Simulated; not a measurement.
# Ni2P4, r2SCAN: a self-consistent calculation at fixed positions

Program: an electronic-structure code (development build), plane waves with its own PAW datasets. The cell is a known structure type with other elements put in, then strained and with its atoms displaced. It was generated, and needn't be a real material.

## Input

Lengths are in Å, energies in eV and positions fractional. Keys for the starting density, mixing and convergence are left out.

```yaml
crystal:
  lattice:
    - [5.139459, -0.006092, 0.001534]
    - [-0.00694, 5.820956, 0.000238]
    - [0.000839, 0.000114, 2.80911]
  atoms:
    - { symbol: Ni, position: [0.008135, 0.995444, 0.990275] }
    - { symbol: Ni, position: [0.500571, 0.497777, 0.498836] }
    - { symbol: P, position: [0.178433, 0.37494, 0.994676] }
    - { symbol: P, position: [0.831783, 0.639115, 0.992943] }
    - { symbol: P, position: [0.689134, 0.13731, 0.471991] }
    - { symbol: P, position: [0.325058, 0.863921, 0.490831] }
kpoints:
  mp_grid: { grid: [4, 3, 6], shift: [0.0, 0.0, 0.0] }
magnetization:
  spin_polarized: false
scf:
  occupations: { method: fermi_dirac }
  lower_state_search: "off"
hamiltonian:
  pseudopotentials: { kind: paw }
  xc: r2scan
basis:
  ecutwfc: 500
```

## Result

- Free energy: -14728.4896 eV per cell, -2454.7483 eV per atom (its zero depends on the PAW datasets)
- Energy extrapolated to zero smearing: -14728.4289 eV per cell
- Valence electrons: 56
- k-points at the start of the run: 38
- Spin: not polarised

Electrons near each atom are the smooth valence density's integral over a sphere (radii in Å: Ni 1.38, P 1.39). The spheres may overlap, only waves up to 11 Å⁻¹ are summed, and the values aren't ionic charges.

| Atom | Electrons |
|---|---|
| Ni 1 | 18.24 |
| Ni 2 | 18.18 |
| P 3 | 4.62 |
| P 4 | 4.62 |
| P 5 | 4.57 |
| P 6 | 4.60 |

Long-wave Fourier components of the smooth valence density, as the integral over the cell of the density times exp(-iG·r), in electrons:

| h k l | d, Å | Re | Im |
|---|---|---|---|
| 0 1 0 | 5.821 | -0.16 | 0.45 |
| 1 0 0 | 5.139 | 0.32 | -0.75 |
| 1 -1 0 | 3.857 | 26.8 | -1.24 |
| 1 1 0 | 3.848 | 27.2 | 0.11 |
| 0 2 0 | 2.910 | 26.0 | 1.18 |
| 0 0 1 | 2.809 | 0.00 | 0.48 |
| 2 0 0 | 2.570 | 22.2 | -1.13 |
| 1 -2 0 | 2.535 | -3.85 | -1.01 |
| 0 1 1 | 2.530 | 21.8 | 1.21 |
| 1 2 0 | 2.530 | 3.83 | -0.55 |
| 0 1 -1 | 2.530 | 22.0 | -0.03 |
| 1 0 1 | 2.466 | 26.3 | 0.24 |
| 1 0 -1 | 2.464 | 26.0 | -1.68 |
| 2 -1 0 | 2.353 | 1.81 | -1.37 |

This state isn't known to be the ground state. Spin polarisation was switched off, and a magnetic state may lie much lower.
